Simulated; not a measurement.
# La2Os3B5Ba2Hg, r2SCAN: a self-consistent calculation at fixed positions

Program: an electronic-structure code (development build), plane waves with its own PAW datasets. The cell is a stack of two films. It was generated, and needn't be a real material.

## Input

Lengths are in Å, energies in eV and positions fractional. Keys for the starting density, mixing and convergence are left out.

```yaml
crystal:
  lattice:
    - [7.503072, 0.026616, 0.021794]
    - [1.145418, 4.01898, -0.004162]
    - [0.028672, -0.018603, 9.962147]
  atoms:
    - { symbol: La, position: [0.604217, 0.088827, 0.355826] }
    - { symbol: La, position: [0.164306, 0.817176, 0.402756] }
    - { symbol: Os, position: [0.731487, 0.050394, 0.072203] }
    - { symbol: Os, position: [0.943561, 0.436361, 0.196178] }
    - { symbol: B, position: [0.224818, 0.075353, 0.167238] }
    - { symbol: B, position: [0.458195, 0.954474, 0.110516] }
    - { symbol: Os, position: [0.354851, 0.505492, 0.131543] }
    - { symbol: B, position: [0.884051, 0.46546, 0.36923] }
    - { symbol: B, position: [0.654479, 0.571245, 0.12363] }
    - { symbol: B, position: [0.041898, 0.859022, 0.153778] }
    - { symbol: Ba, position: [0.006603, 0.44892, 0.883119] }
    - { symbol: Ba, position: [0.532569, 0.669101, 0.757648] }
    - { symbol: Hg, position: [0.83108, 0.050613, 0.591658] }
kpoints:
  mp_grid: { grid: [3, 5, 2], shift: [0.0, 0.5, 0.5] }
magnetization:
  spin_polarized: false
scf:
  occupations: { method: fermi_dirac }
  lower_state_search: "off"
hamiltonian:
  pseudopotentials: { kind: paw }
  xc: r2scan
basis:
  ecutwfc: 500
```

## Result

- Free energy: -73262.4638 eV per cell, -5635.5741 eV per atom (its zero depends on the PAW datasets)
- Energy extrapolated to zero smearing: -73262.3232 eV per cell
- Valence electrons: 125
- k-points at the start of the run: 15
- Spin: not polarised

Electrons near each atom are the smooth valence density's integral over a sphere (radii in Å: La 1.40, Os 1.40, B 1.15, Ba 1.40, Hg 1.40). The spheres may overlap, only waves up to 11 Å⁻¹ are summed, and the values aren't ionic charges.

| Atom | Electrons |
|---|---|
| La 1 | 8.26 |
| La 2 | 8.27 |
| Os 3 | 14.95 |
| Os 4 | 15.43 |
| B 5 | 3.05 |
| B 6 | 3.11 |
| Os 7 | 14.94 |
| B 8 | 3.22 |
| B 9 | 3.01 |
| B 10 | 2.95 |
| Ba 11 | 7.38 |
| Ba 12 | 7.33 |
| Hg 13 | 18.69 |

Long-wave Fourier components of the smooth valence density, as its integral over the cell times exp(-iG·r), in electrons:

| h k l | d, Å | Re | Im |
|---|---|---|---|
| 0 0 1 | 9.962 | 11.0 | -30.9 |
| 1 0 0 | 7.208 | 10.6 | 23.1 |
| 1 0 1 | 5.858 | -14.7 | -6.84 |
| 1 0 -1 | 5.822 | 0.58 | -4.29 |
| 0 0 2 | 4.981 | -2.82 | -31.9 |
| 1 0 2 | 4.111 | 14.4 | 7.63 |
| 1 0 -2 | 4.085 | -12.8 | 7.47 |
| 0 1 0 | 4.015 | 4.45 | -5.76 |
| 1 1 0 | 4.013 | 11.4 | 17.5 |
| 0 1 -1 | 3.729 | -14.1 | -11.4 |
| 1 1 -1 | 3.722 | -15.8 | -6.18 |
| 1 1 1 | 3.722 | -6.48 | 3.41 |
| 0 1 1 | 3.719 | -22.4 | 7.48 |
| 2 0 0 | 3.604 | -4.03 | 14.8 |

This state isn't known to be the ground state.
